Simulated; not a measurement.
# Cs2Y2Cd2Se6, PBE: a self-consistent calculation at fixed positions

Program: an electronic-structure code (development build), plane waves with its own PAW datasets. The cell is a slab in vacuum. It was generated, and needn't be a real material.

## Input

Lengths are in Å, energies in eV and positions fractional. Keys for the starting density, mixing and convergence are left out.

```yaml
crystal:
  lattice:
    - [11.101096, 0.0, 0.0]
    - [-0.003516, 10.182579, 0.0]
    - [0.0, 0.0, 15.532865]
  atoms:
    - { symbol: Cs, position: [0.747468, 0.500979, 0.013816] }
    - { symbol: Cs, position: [0.254793, 0.347966, 0.108125] }
    - { symbol: "Y", position: [0.003298, 0.924312, 0.063617] }
    - { symbol: "Y", position: [0.496255, 0.919418, 0.067962] }
    - { symbol: Cd, position: [0.748208, 0.844054, 0.199005] }
    - { symbol: Cd, position: [0.249507, 0.747866, 0.142597] }
    - { symbol: Se, position: [0.957935, 0.204056, 0.038475] }
    - { symbol: Se, position: [0.455871, 0.643163, 0.099911] }
    - { symbol: Se, position: [0.040165, 0.645873, 0.090921] }
    - { symbol: Se, position: [0.544644, 0.190703, 0.030461] }
    - { symbol: Se, position: [0.741369, 0.845861, 0.024471] }
    - { symbol: Se, position: [0.248097, 0.994079, 0.098769] }
kpoints:
  mp_grid: { grid: [2, 2, 1], shift: [0.5, 0.5, 0.0] }
magnetization:
  spin_polarized: false
scf:
  occupations: { method: fermi_dirac }
  lower_state_search: "off"
hamiltonian:
  pseudopotentials: { kind: paw }
  xc: pbe
basis:
  ecutwfc: 420
```

## Result

- Free energy: -68370.0014 eV per cell, -5697.5001 eV per atom (its zero depends on the PAW datasets)
- Energy extrapolated to zero smearing: -68369.7737 eV per cell
- Valence electrons: 176
- k-points at the start of the run: 2
- Spin: not polarised

Electrons near each atom are the smooth valence density's integral over a sphere (radii in Å: Cs 1.40, Y 1.40, Cd 1.40, Se 1.40). The spheres may overlap, only waves up to 11 Å⁻¹ are summed, and the values aren't ionic charges.

| Atom | Electrons |
|---|---|
| Cs 1 | 6.68 |
| Cs 2 | 6.68 |
| Y 3 | 8.66 |
| Y 4 | 8.68 |
| Cd 5 | 18.60 |
| Cd 6 | 18.74 |
| Se 7 | 14.80 |
| Se 8 | 14.94 |
| Se 9 | 14.92 |
| Se 10 | 14.80 |
| Se 11 | 14.95 |
| Se 12 | 15.04 |

Long-wave Fourier components of the smooth valence density, as its integral over the cell times exp(-iG·r), in electrons:

| h k l | d, Å | Re | Im |
|---|---|---|---|
| 0 0 1 | 15.533 | 138 | -84.7 |
| 1 0 0 | 11.101 | -1.02 | -0.11 |
| 0 1 0 | 10.183 | 30.7 | 46.3 |
| 1 0 1 | 9.032 | -10.8 | -0.01 |
| 1 0 -1 | 9.032 | 9.95 | -0.91 |
| 0 1 1 | 8.516 | 61.8 | 9.84 |
| 0 1 -1 | 8.516 | -16.2 | 39.3 |
| 0 0 2 | 7.766 | 60.3 | -111 |
| 1 -1 0 | 7.505 | -0.56 | 9.35 |
| 1 1 0 | 7.503 | -1.54 | 7.15 |
| 1 -1 1 | 6.758 | 4.42 | 2.14 |
| 1 -1 -1 | 6.758 | -13.4 | 2.96 |
| 1 1 1 | 6.756 | 7.88 | 1.31 |
| 1 1 -1 | 6.756 | -4.00 | 1.93 |

This state isn't known to be the ground state.
